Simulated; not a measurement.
# K4Rh2Si2O8, a composed functional: a self-consistent calculation at fixed positions

Program: an electronic-structure code (development build), plane waves with its own PAW datasets. The cell is a known structure type with other elements put in, then strained and with its atoms displaced. It was generated, and needn't be a real material.

## Input

Lengths are in Å, energies in eV and positions fractional. Keys for the starting density, mixing and convergence are left out.

```yaml
crystal:
  lattice:
    - [7.712924, 0.026357, -0.030676]
    - [0.020425, 5.913629, 0.009358]
    - [-0.032951, 0.008979, 5.74224]
  atoms:
    - { symbol: K, position: [0.73467, 0.667658, 9.5e-05] }
    - { symbol: K, position: [0.253827, 0.327038, 0.517576] }
    - { symbol: K, position: [0.524034, 0.168954, 0.986806] }
    - { symbol: K, position: [0.987494, 0.84071, 0.478434] }
    - { symbol: Rh, position: [0.99246, 0.195833, 0.002981] }
    - { symbol: Rh, position: [0.513802, 0.809384, 0.449459] }
    - { symbol: Si, position: [0.275829, 0.689785, 0.003306] }
    - { symbol: Si, position: [0.736816, 0.321186, 0.498625] }
    - { symbol: O, position: [0.75909, 0.589402, 0.448789] }
    - { symbol: O, position: [0.211732, 0.350313, 0.928013] }
    - { symbol: O, position: [0.524745, 0.118515, 0.443555] }
    - { symbol: O, position: [0.044462, 0.871592, 0.937684] }
    - { symbol: O, position: [0.916704, 0.20743, 0.396949] }
    - { symbol: O, position: [0.435697, 0.76763, 0.841207] }
    - { symbol: O, position: [0.261898, 0.649922, 0.277146] }
    - { symbol: O, position: [0.80119, 0.334953, 0.79473] }
kpoints:
  mp_grid: { grid: [3, 3, 3], shift: [0.0, 0.5, 0.5] }
magnetization:
  spin_polarized: false
scf:
  occupations: { method: gaussian, width: 0.1607 }
  lower_state_search: "off"
hamiltonian:
  pseudopotentials: { kind: paw }
  xc: { exchange: { slater: 0.1, b88: 0.9 }, correlation: lda }
basis:
  ecutwfc: 420
```

## Result

- Free energy: -25018.8622 eV per cell, -1563.6789 eV per atom (its zero depends on the PAW datasets)
- Energy extrapolated to zero smearing: -25018.7430 eV per cell
- Valence electrons: 126
- k-points at the start of the run: 14
- Spin: not polarised

Electrons near each atom are the smooth valence density's integral over a sphere (radii in Å: K 1.40, Rh 1.40, Si 1.40, O 0.95). The spheres may overlap, only waves up to 11 Å⁻¹ are summed, and the values aren't ionic charges.

| Atom | Electrons |
|---|---|
| K 1 | 7.97 |
| K 2 | 8.00 |
| K 3 | 7.92 |
| K 4 | 8.02 |
| Rh 5 | 16.20 |
| Rh 6 | 16.27 |
| Si 7 | 5.29 |
| Si 8 | 5.68 |
| O 9 | 5.80 |
| O 10 | 5.62 |
| O 11 | 5.70 |
| O 12 | 5.59 |
| O 13 | 5.78 |
| O 14 | 5.77 |
| O 15 | 5.81 |
| O 16 | 5.74 |

Long-wave Fourier components of the smooth valence density, as its integral over the cell times exp(-iG·r), in electrons:

| h k l | d, Å | Re | Im |
|---|---|---|---|
| 1 0 0 | 7.713 | 1.12 | 3.71 |
| 0 1 0 | 5.913 | 4.51 | -1.75 |
| 0 0 1 | 5.742 | -0.55 | -2.47 |
| 1 1 0 | 4.708 | -0.84 | -19.4 |
| 1 -1 0 | 4.677 | -0.69 | 19.8 |
| 1 0 -1 | 4.627 | 18.2 | -5.64 |
| 1 0 1 | 4.584 | 16.3 | -1.92 |
| 0 1 1 | 4.126 | 6.25 | -16.7 |
| 0 1 -1 | 4.113 | -7.06 | -13.1 |
| 2 0 0 | 3.856 | 18.1 | 3.53 |
| 1 1 -1 | 3.647 | 6.12 | -3.11 |
| 1 -1 -1 | 3.642 | 0.77 | -0.91 |
| 1 1 1 | 3.635 | 11.7 | -2.87 |
| 1 -1 1 | 3.612 | 9.99 | 2.29 |

This state isn't known to be the ground state.
